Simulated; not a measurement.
# CrNaS2, PBE +U: a self-consistent calculation at fixed positions

Program: an electronic-structure code (development build), plane waves with its own PAW datasets. The cell is strained, with displaced atoms. It was generated, and needn't be a real material.

## Input

Lengths are in Å, energies in eV and positions fractional. Keys for the starting density, mixing and convergence are left out.

```yaml
crystal:
  lattice:
    - [-0.077699, -1.843888, 2.987908]
    - [0.792179, -3.418672, -0.008058]
    - [6.718816, 0.193731, -0.059424]
  atoms:
    - { symbol: Cr, position: [0.003185, 0.955736, 0.009326] }
    - { symbol: Na, position: [0.517432, 0.951714, 0.48132] }
    - { symbol: S, position: [0.306841, 0.438233, 0.788756] }
    - { symbol: S, position: [0.788482, 0.513458, 0.188528] }
kpoints:
  mp_grid: { grid: [6, 6, 3], shift: [0.5, 0.0, 0.5] }
magnetization:
  spin_polarized: false
scf:
  occupations: { method: fermi_dirac }
  lower_state_search: "off"
hamiltonian:
  pseudopotentials: { kind: paw }
  xc: pbe
  hubbard:
    projectors: all-electron-ortho-atomic
    sites: [{ species: Cr, l: d, u_eff: 3.7 }]
basis:
  ecutwfc: 420
```

## Result

- Free energy: -6666.8059 eV per cell, -1666.7015 eV per atom (its zero depends on the PAW datasets)
- Energy extrapolated to zero smearing: -6666.7712 eV per cell
- Valence electrons: 35
- k-points at the start of the run: 54
- Spin: not polarised

Electrons near each atom are the smooth valence density's integral over a sphere (radii in Å: Cr 1.40, Na 1.40, S 1.32). The spheres may overlap, only waves up to 11 Å⁻¹ are summed, and the values aren't ionic charges.

| Atom | Electrons |
|---|---|
| Cr 1 | 13.52 |
| Na 2 | 8.36 |
| S 3 | 5.40 |
| S 4 | 5.56 |

Eigenvalues of the Hubbard occupation matrices (for one spin):

- Cr 1 3d: 0.13 0.28 0.38 0.71 0.94

Long-wave Fourier components of the smooth valence density, as the integral over the cell of the density times exp(-iG·r), in electrons:

| h k l | d, Å | Re | Im |
|---|---|---|---|
| 0 0 1 | 6.493 | 7.59 | -1.44 |
| 0 0 2 | 3.246 | 11.5 | -0.26 |
| 1 1 0 | 3.032 | 1.58 | 1.24 |
| 1 0 0 | 2.988 | 2.40 | 0.64 |
| 0 1 1 | 2.970 | 2.60 | -0.78 |
| 0 1 0 | 2.929 | 10.2 | 3.75 |
| 1 0 -1 | 2.909 | 11.0 | 0.70 |
| 1 1 1 | 2.849 | 10.3 | 4.20 |
| 1 1 -1 | 2.656 | 18.0 | 2.38 |
| 1 0 1 | 2.554 | 17.9 | -1.38 |
| 0 1 2 | 2.518 | 16.5 | 5.41 |
| 0 1 -1 | 2.446 | -0.15 | 1.38 |
| 1 0 -2 | 2.413 | 0.61 | 3.58 |
| 1 1 2 | 2.324 | 1.07 | -1.30 |

This state isn't known to be the ground state. Spin polarisation was switched off, and a magnetic state may lie much lower.
